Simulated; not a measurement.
# Ir3B2Ce, r2SCAN: a self-consistent calculation at fixed positions

Program: an electronic-structure code (development build), plane waves with its own PAW datasets. The cell matches entry 1510964 of the Crystallography Open Database, at 1.008 times its volume per atom.

## Input

Lengths are in Å, energies in eV and positions fractional. Keys for the starting density, mixing and convergence are left out.

```yaml
crystal:
  lattice:
    - [5.53408424, 0.0, 0.0]
    - [-2.76704212, 4.79265731, 0.0]
    - [0.0, 0.0, 3.07382287]
  atoms:
    - { symbol: Ir, position: [0.5, 0.0, 0.5], spin: 1.0 }
    - { symbol: Ir, position: [0.5, 0.5, 0.5], spin: 1.0 }
    - { symbol: Ir, position: [0.0, 0.5, 0.5], spin: 1.0 }
    - { symbol: B, position: [0.3333, 0.6667, 0.0] }
    - { symbol: B, position: [0.6666, 0.3333, 0.0] }
    - { symbol: Ce, position: [0.0, 0.0, 0.0], spin: 1.0 }
kpoints:
  mp_grid: { grid: [4, 4, 6], shift: [0.0, 0.0, 0.5] }
magnetization:
  spin_polarized: true
scf:
  occupations: { method: fermi_dirac }
hamiltonian:
  pseudopotentials: { kind: paw }
  xc: r2scan
basis:
  ecutwfc: 500
```

## Result

- Free energy: -42753.5333 eV per cell, -7125.5889 eV per atom (its zero depends on the PAW datasets)
- Energy extrapolated to zero smearing: -42753.4956 eV per cell
- Valence electrons: 69
- k-points at the start of the run: 21
- Spin: collinear
- Total spin moment of the cell: about 0.9 μB

Electrons near each atom are the smooth valence density's integral over a sphere (radii in Å: Ir 1.40, B 1.15, Ce 1.40). The spheres may overlap, only waves up to 11 Å⁻¹ are summed, and the values aren't ionic charges. The spin moments are the program's own, from other spheres that don't overlap.

| Atom | Electrons | Spin moment, μB |
|---|---|---|
| Ir 1 | 16.35 | -0.03 |
| Ir 2 | 16.35 | -0.03 |
| Ir 3 | 16.35 | -0.03 |
| B 4 | 3.17 | -0.01 |
| B 5 | 3.17 | -0.01 |
| Ce 6 | 9.46 | 0.85 |

Long-wave Fourier components of the smooth valence density, as its integral over the cell times exp(-iG·r), in electrons:

| h k l | d, Å | Re | Im |
|---|---|---|---|
| 1 0 0 | 4.793 | -7.80 | 0.00 |
| 1 -1 0 | 4.793 | -7.80 | 0.00 |
| 0 1 0 | 4.793 | -7.80 | 0.00 |
| 0 0 1 | 3.074 | -23.1 | 0.00 |
| 2 -1 0 | 2.767 | -3.06 | 0.00 |
| 1 1 0 | 2.767 | -3.06 | 0.00 |
| 1 -2 0 | 2.767 | -3.06 | 0.00 |
| 1 0 1 | 2.587 | 10.7 | 0.00 |
| 1 0 -1 | 2.587 | 10.7 | 0.00 |
| 1 -1 1 | 2.587 | 10.7 | 0.00 |
| 1 -1 -1 | 2.587 | 10.7 | 0.00 |
| 0 1 1 | 2.587 | 10.7 | 0.00 |
| 0 1 -1 | 2.587 | 10.7 | 0.00 |
| 2 0 0 | 2.396 | 24.7 | 0.00 |

This state isn't known to be the ground state. An open f shell has many self-consistent states, and a run often ends in a higher one.
